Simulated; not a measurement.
# BaNd2NiO5, PBE +U: a self-consistent calculation at fixed positions

Program: an electronic-structure code (development build), plane waves with its own PAW datasets. The cell is strained, with displaced atoms. It was generated, and needn't be a real material.

## Input

Lengths are in Å, energies in eV and positions fractional. Keys for the starting density, mixing and convergence are left out.

```yaml
crystal:
  lattice:
    - [-0.001521, 5.906102, 0.035852]
    - [3.803203, -0.000982, -0.002142]
    - [1.9041, 2.917357, -5.767216]
  atoms:
    - { symbol: Ba, position: [6.7e-05, 0.998749, 0.992279] }
    - { symbol: Nd, position: [0.685072, 0.206082, 0.599084], spin: 3.0 }
    - { symbol: Nd, position: [0.306399, 0.807924, 0.387632], spin: 3.0 }
    - { symbol: Ni, position: [0.49646, 0.49168, 0.011517], spin: 2.0 }
    - { symbol: O, position: [0.097265, 0.36937, 0.29328] }
    - { symbol: O, position: [0.59291, 0.355505, 0.266189] }
    - { symbol: O, position: [0.876913, 0.629222, 0.726939] }
    - { symbol: O, position: [0.386933, 0.659527, 0.7223] }
    - { symbol: O, position: [0.51604, 0.999304, 0.998121] }
kpoints:
  mp_grid: { grid: [4, 5, 3], shift: [0.5, 0.5, 0.0] }
magnetization:
  spin_polarized: true
scf:
  occupations: { method: gaussian, width: 0.1608 }
hamiltonian:
  pseudopotentials: { kind: paw }
  xc: pbe
  hubbard:
    projectors: all-electron-ortho-atomic
    sites:
      - { species: Nd, l: f, u_eff: 7.49 }
      - { species: Ni, l: d, u_eff: 2.47 }
basis:
  ecutwfc: 420
```

## Result

- Free energy: -29296.4451 eV per cell, -3255.1606 eV per atom (its zero depends on the PAW datasets)
- Energy extrapolated to zero smearing: -29296.4451 eV per cell
- Valence electrons: 86
- k-points at the start of the run: 30
- Spin: collinear
- Total spin moment of the cell: about 8.0 μB

Electrons near each atom are the smooth valence density's integral over a sphere (radii in Å: Ba 1.40, Nd 1.40, Ni 1.38, O 0.95). The spheres may overlap, only waves up to 11 Å⁻¹ are summed, and the values aren't ionic charges. The spin moments are the program's own, from other spheres that don't overlap.

| Atom | Electrons | Spin moment, μB |
|---|---|---|
| Ba 1 | 7.38 | 0.00 |
| Nd 2 | 11.57 | 2.88 |
| Nd 3 | 11.60 | 2.86 |
| Ni 4 | 18.07 | 1.53 |
| O 5 | 5.65 | 0.05 |
| O 6 | 5.70 | 0.05 |
| O 7 | 5.63 | 0.06 |
| O 8 | 5.65 | 0.04 |
| O 9 | 5.82 | 0.07 |

Long-wave Fourier components of the smooth valence density, as its integral over the cell times exp(-iG·r), in electrons:

| h k l | d, Å | Re | Im |
|---|---|---|---|
| 0 0 1 | 5.784 | 8.09 | -1.37 |
| 1 0 0 | 5.286 | -23.1 | 0.12 |
| 1 0 1 | 5.234 | -21.7 | 1.88 |
| 0 1 1 | 3.614 | -12.6 | 1.03 |
| 0 1 0 | 3.612 | -12.6 | -0.67 |
| 1 0 -1 | 3.247 | -2.43 | -0.66 |
| 1 0 2 | 3.211 | -1.67 | 4.66 |
| 1 -1 0 | 3.198 | -2.14 | -1.04 |
| 1 1 1 | 3.197 | 1.13 | 0.41 |
| 2 0 1 | 2.953 | 16.0 | -2.18 |
| 0 0 2 | 2.892 | 7.14 | -0.85 |
| 1 -1 -1 | 2.808 | 21.1 | 0.63 |
| 1 1 0 | 2.805 | 20.6 | 0.65 |
| 1 1 2 | 2.791 | 21.0 | -0.75 |

This state isn't known to be the ground state. An open f shell has many self-consistent states, and a run often ends in a higher one.
